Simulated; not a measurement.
# V2Br4, r2SCAN: a self-consistent calculation at fixed positions

Program: an electronic-structure code (development build), plane waves with its own PAW datasets. The cell is a known structure type with other elements put in, then strained and with its atoms displaced. It was generated, and needn't be a real material.

## Input

Lengths are in Å, energies in eV and positions fractional. Keys for the starting density, mixing and convergence are left out.

```yaml
crystal:
  lattice:
    - [4.328957, -0.007744, 0.033899]
    - [-0.006761, 3.886561, 0.091508]
    - [0.070936, 0.219343, 9.16316]
  atoms:
    - { symbol: V, position: [0.03358, 0.540612, 0.108239] }
    - { symbol: V, position: [0.496616, 0.006, 0.894817] }
    - { symbol: Br, position: [0.025621, 0.984591, 0.326822] }
    - { symbol: Br, position: [0.470022, 0.504501, 0.676477] }
    - { symbol: Br, position: [0.967857, 0.985383, 0.951766] }
    - { symbol: Br, position: [0.518556, 0.504385, 0.048878] }
kpoints:
  mp_grid: { grid: [4, 5, 2], shift: [0.5, 0.5, 0.0] }
magnetization:
  spin_polarized: false
scf:
  occupations: { method: fermi_dirac }
  lower_state_search: "off"
hamiltonian:
  pseudopotentials: { kind: paw }
  xc: r2scan
basis:
  ecutwfc: 500
```

## Result

- Free energy: -17004.2568 eV per cell, -2834.0428 eV per atom (its zero depends on the PAW datasets)
- Energy extrapolated to zero smearing: -17004.1017 eV per cell
- Valence electrons: 54
- k-points at the start of the run: 20
- Spin: not polarised

Electrons near each atom are the smooth valence density's integral over a sphere (radii in Å: V 1.40, Br 1.40). The spheres may overlap, only waves up to 11 Å⁻¹ are summed, and the values aren't ionic charges.

| Atom | Electrons |
|---|---|
| V 1 | 12.69 |
| V 2 | 12.68 |
| Br 3 | 6.03 |
| Br 4 | 6.04 |
| Br 5 | 6.83 |
| Br 6 | 6.76 |

Long-wave Fourier components of the smooth valence density, as the integral over the cell of the density times exp(-iG·r), in electrons:

| h k l | d, Å | Re | Im |
|---|---|---|---|
| 0 0 1 | 9.155 | 25.3 | -0.14 |
| 0 0 2 | 4.577 | 6.86 | -0.01 |
| 1 0 0 | 4.329 | -0.28 | -2.52 |
| 1 0 1 | 3.937 | -1.61 | -16.8 |
| 1 0 -1 | 3.890 | 0.75 | 16.9 |
| 0 1 0 | 3.883 | 0.28 | 3.15 |
| 0 1 1 | 3.638 | 2.18 | 8.62 |
| 0 1 -1 | 3.515 | -1.56 | -4.97 |
| 1 0 2 | 3.170 | -2.16 | -7.22 |
| 1 0 -2 | 3.121 | 1.52 | 9.42 |
| 0 0 3 | 3.051 | 2.41 | 0.01 |
| 0 1 2 | 3.033 | 2.64 | 24.6 |
| 1 -1 0 | 2.896 | -5.85 | -0.91 |
| 0 1 -2 | 2.894 | -1.61 | -22.4 |

This state isn't known to be the ground state.
